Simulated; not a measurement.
# Ta2S6Hg2, PBE: a self-consistent calculation at fixed positions

Program: an electronic-structure code (development build), plane waves with its own PAW datasets. The cell is a known structure type with other elements put in, at an estimated volume. It was generated, and needn't be a real material.

## Input

Lengths are in Å, energies in eV and positions fractional. Keys for the starting density, mixing and convergence are left out.

```yaml
crystal:
  lattice:
    - [3.465572, 0.0, 0.0]
    - [1.732786, -7.218, 0.0]
    - [0.0, 0.0, -7.955365]
  atoms:
    - { symbol: Ta, position: [0.2621, 0.4758, 0.75] }
    - { symbol: Ta, position: [0.7379, 0.5242, 0.25] }
    - { symbol: S, position: [0.893, 0.214, 0.75] }
    - { symbol: S, position: [0.107, 0.786, 0.25] }
    - { symbol: Hg, position: [0.0, 0.0, 0.5] }
    - { symbol: Hg, position: [0.0, 0.0, 0.0] }
    - { symbol: S, position: [0.672, 0.656, 0.575] }
    - { symbol: S, position: [0.328, 0.344, 0.075] }
    - { symbol: S, position: [0.328, 0.344, 0.425] }
    - { symbol: S, position: [0.672, 0.656, 0.925] }
kpoints:
  mp_grid: { grid: [5, 3, 3], shift: [0.5, 0.0, 0.0] }
magnetization:
  spin_polarized: false
scf:
  occupations: { method: fermi_dirac }
  lower_state_search: "off"
hamiltonian:
  pseudopotentials: { kind: paw }
  xc: pbe
basis:
  ecutwfc: 420
```

## Result

- Free energy: -52909.1982 eV per cell, -5290.9198 eV per atom (its zero depends on the PAW datasets)
- Energy extrapolated to zero smearing: -52909.1301 eV per cell
- Valence electrons: 102
- k-points at the start of the run: 16
- Spin: not polarised

Electrons near each atom are the smooth valence density's integral over a sphere (radii in Å: Ta 1.40, S 1.32, Hg 1.40). The spheres may overlap, only waves up to 11 Å⁻¹ are summed, and the values aren't ionic charges.

| Atom | Electrons |
|---|---|
| Ta 1 | 11.07 |
| Ta 2 | 11.07 |
| S 3 | 5.43 |
| S 4 | 5.43 |
| Hg 5 | 18.54 |
| Hg 6 | 18.54 |
| S 7 | 5.35 |
| S 8 | 5.35 |
| S 9 | 5.35 |
| S 10 | 5.35 |

Long-wave Fourier components of the smooth valence density, as its integral over the cell times exp(-iG·r), in electrons:

| h k l | d, Å | Re | Im |
|---|---|---|---|
| 0 1 0 | 7.218 | 4.85 | 0.00 |
| 0 1 1 | 5.346 | 5.05 | 0.00 |
| 0 1 -1 | 5.346 | -5.05 | 0.00 |
| 0 0 2 | 3.978 | 14.5 | 0.00 |
| 0 2 0 | 3.609 | 32.1 | 0.00 |
| 0 1 2 | 3.484 | 37.1 | 0.00 |
| 0 1 -2 | 3.484 | 37.1 | 0.00 |
| 1 0 0 | 3.370 | 25.1 | 0.00 |
| 1 1 0 | 3.370 | 25.1 | 0.00 |
| 0 2 1 | 3.287 | 3.37 | 0.00 |
| 0 2 -1 | 3.287 | -3.37 | 0.00 |
| 1 0 1 | 3.103 | 5.56 | 0.00 |
| 1 0 -1 | 3.103 | -5.56 | 0.00 |
| 1 1 1 | 3.103 | -5.56 | 0.00 |

This state isn't known to be the ground state.
